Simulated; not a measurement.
# Ce6Si6Os6, PBE: a self-consistent calculation at fixed positions

Program: an electronic-structure code (development build), plane waves with its own PAW datasets. The cell is a slab in vacuum. It was generated, and needn't be a real material.

## Input

Lengths are in Å, energies in eV and positions fractional. Keys for the starting density, mixing and convergence are left out.

```yaml
crystal:
  lattice:
    - [4.126785, 0.0, 0.0]
    - [-0.010065, 4.146185, 0.0]
    - [0.0, 0.0, 28.745092]
  atoms:
    - { symbol: Ce, position: [0.279733, 0.252328, 0.045249] }
    - { symbol: Ce, position: [0.249781, 0.202524, 0.288712] }
    - { symbol: Ce, position: [0.243946, 0.230772, 0.521449] }
    - { symbol: Ce, position: [0.756937, 0.733892, 0.194517] }
    - { symbol: Ce, position: [0.731593, 0.730648, 0.43668] }
    - { symbol: Ce, position: [0.642463, 0.727771, 0.674774] }
    - { symbol: Si, position: [0.267753, 0.241919, 0.158334] }
    - { symbol: Si, position: [0.218724, 0.186124, 0.404361] }
    - { symbol: Si, position: [0.196214, 0.174099, 0.650149] }
    - { symbol: Si, position: [0.757054, 0.706982, 0.078009] }
    - { symbol: Si, position: [0.690717, 0.690347, 0.313669] }
    - { symbol: Si, position: [0.689795, 0.734443, 0.560748] }
    - { symbol: Os, position: [0.759285, 0.242459, 0.113118] }
    - { symbol: Os, position: [0.729552, 0.197576, 0.360692] }
    - { symbol: Os, position: [0.729124, 0.24426, 0.597465] }
    - { symbol: Os, position: [0.210417, 0.717677, 0.116381] }
    - { symbol: Os, position: [0.211046, 0.755274, 0.357247] }
    - { symbol: Os, position: [0.25609, 0.710351, 0.600259] }
kpoints:
  mp_grid: { grid: [4, 4, 1], shift: [0.0, 0.5, 0.0] }
magnetization:
  spin_polarized: false
scf:
  occupations: { method: fermi_dirac }
  lower_state_search: "off"
hamiltonian:
  pseudopotentials: { kind: paw }
  xc: pbe
basis:
  ecutwfc: 420
```

## Result

- Free energy: -111581.8317 eV per cell, -6198.9906 eV per atom (its zero depends on the PAW datasets)
- Energy extrapolated to zero smearing: -111581.2976 eV per cell
- Valence electrons: 192
- k-points at the start of the run: 8
- Spin: not polarised

Electrons near each atom are the smooth valence density's integral over a sphere (radii in Å: Ce 1.40, Si 1.40, Os 1.40). The spheres may overlap, only waves up to 11 Å⁻¹ are summed, and the values aren't ionic charges.

| Atom | Electrons |
|---|---|
| Ce 1 | 9.56 |
| Ce 2 | 9.58 |
| Ce 3 | 9.43 |
| Ce 4 | 9.40 |
| Ce 5 | 9.44 |
| Ce 6 | 9.55 |
| Si 7 | 3.99 |
| Si 8 | 4.08 |
| Si 9 | 3.74 |
| Si 10 | 4.57 |
| Si 11 | 3.97 |
| Si 12 | 4.48 |
| Os 13 | 15.43 |
| Os 14 | 15.24 |
| Os 15 | 15.21 |
| Os 16 | 15.43 |
| Os 17 | 15.32 |
| Os 18 | 15.34 |

Long-wave Fourier components of the smooth valence density, as its integral over the cell times exp(-iG·r), in electrons:

| h k l | d, Å | Re | Im |
|---|---|---|---|
| 0 0 1 | 28.745 | -42.8 | -52.0 |
| 0 0 2 | 14.373 | 11.8 | -48.9 |
| 0 0 3 | 9.582 | 23.2 | -14.2 |
| 0 0 4 | 7.186 | -69.1 | -32.6 |
| 0 0 5 | 5.749 | 2.11 | 21.2 |
| 0 0 6 | 4.791 | -7.00 | 7.32 |
| 0 1 0 | 4.146 | 0.56 | 0.43 |
| 1 0 0 | 4.127 | -3.56 | -1.10 |
| 0 0 7 | 4.106 | -5.28 | 0.29 |
| 0 1 1 | 4.104 | -6.78 | -8.73 |
| 0 1 -1 | 4.104 | -0.74 | -0.73 |
| 1 0 1 | 4.085 | 2.88 | -10.3 |
| 1 0 -1 | 4.085 | 7.34 | 3.81 |
| 0 1 2 | 3.984 | -0.74 | -0.79 |

This state isn't known to be the ground state.
